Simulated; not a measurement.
# B6C4Y4, a composed functional: a self-consistent calculation at fixed positions

Program: an electronic-structure code (development build), plane waves with its own PAW datasets. The cell is disordered. It was generated, and needn't be a real material.

## Input

Lengths are in Å, energies in eV and positions fractional. Keys for the starting density, mixing and convergence are left out.

```yaml
crystal:
  lattice:
    - [4.94323, 1.231538, 0.433255]
    - [-0.377927, 6.074272, 0.475814]
    - [-0.019058, -0.038473, 6.356436]
  atoms:
    - { symbol: B, position: [0.431942, 0.774083, 0.151059] }
    - { symbol: B, position: [0.892346, 0.081235, 0.59761] }
    - { symbol: C, position: [0.54498, 0.125847, 0.031518] }
    - { symbol: C, position: [0.491547, 0.543428, 0.964647] }
    - { symbol: C, position: [0.175462, 0.172176, 0.432537] }
    - { symbol: C, position: [0.867864, 0.678191, 0.834956] }
    - { symbol: B, position: [0.033037, 0.330619, 0.672058] }
    - { symbol: B, position: [0.014357, 0.807765, 0.042924] }
    - { symbol: B, position: [0.692173, 0.274878, 0.798685] }
    - { symbol: B, position: [0.822344, 0.043801, 0.206474] }
    - { symbol: "Y", position: [0.562156, 0.378835, 0.400668] }
    - { symbol: "Y", position: [0.988729, 0.698396, 0.442841] }
    - { symbol: "Y", position: [0.346322, 0.940396, 0.756288] }
    - { symbol: "Y", position: [0.08172, 0.353466, 0.069009] }
kpoints:
  mp_grid: { grid: [4, 3, 3], shift: [0.5, 0.5, 0.5] }
magnetization:
  spin_polarized: false
scf:
  occupations: { method: fermi_dirac, width: 0.1334 }
  lower_state_search: "off"
hamiltonian:
  pseudopotentials: { kind: paw }
  xc: { exchange: { rpw86: 0.7, slater: 0.3 }, correlation: pbesol }
basis:
  ecutwfc: 420
```

## Result

- Free energy: -17275.1115 eV per cell, -1233.9365 eV per atom (its zero depends on the PAW datasets)
- Energy extrapolated to zero smearing: -17274.9052 eV per cell
- Valence electrons: 78
- k-points at the start of the run: 18
- Spin: not polarised

Electrons near each atom are the smooth valence density's integral over a sphere (radii in Å: B 1.15, C 1.06, Y 1.40). The spheres may overlap, only waves up to 11 Å⁻¹ are summed, and the values aren't ionic charges.

| Atom | Electrons |
|---|---|
| B 1 | 2.38 |
| B 2 | 2.82 |
| C 3 | 3.55 |
| C 4 | 3.41 |
| C 5 | 3.58 |
| C 6 | 3.39 |
| B 7 | 2.82 |
| B 8 | 2.68 |
| B 9 | 2.71 |
| B 10 | 2.69 |
| Y 11 | 9.03 |
| Y 12 | 9.09 |
| Y 13 | 9.00 |
| Y 14 | 9.09 |

Long-wave Fourier components of the smooth valence density, as its integral over the cell times exp(-iG·r), in electrons:

| h k l | d, Å | Re | Im |
|---|---|---|---|
| 0 0 1 | 6.325 | 0.45 | -0.65 |
| 0 1 0 | 5.987 | -2.81 | -4.75 |
| 1 0 0 | 5.011 | 4.75 | -2.86 |
| 0 1 1 | 4.481 | -3.94 | 6.31 |
| 1 1 0 | 4.241 | -2.26 | 0.52 |
| 0 1 -1 | 4.227 | 4.22 | -8.21 |
| 1 0 1 | 4.066 | -0.99 | -4.41 |
| 1 0 -1 | 3.804 | -4.94 | -0.15 |
| 1 1 1 | 3.696 | 3.17 | -7.01 |
| 1 -1 0 | 3.539 | -2.51 | -8.33 |
| 1 1 -1 | 3.371 | -13.1 | -1.64 |
| 0 0 2 | 3.163 | 6.68 | 4.64 |
| 1 -1 1 | 3.107 | -0.96 | 4.91 |
| 1 -1 -1 | 3.071 | -6.11 | 15.3 |

This state isn't known to be the ground state.
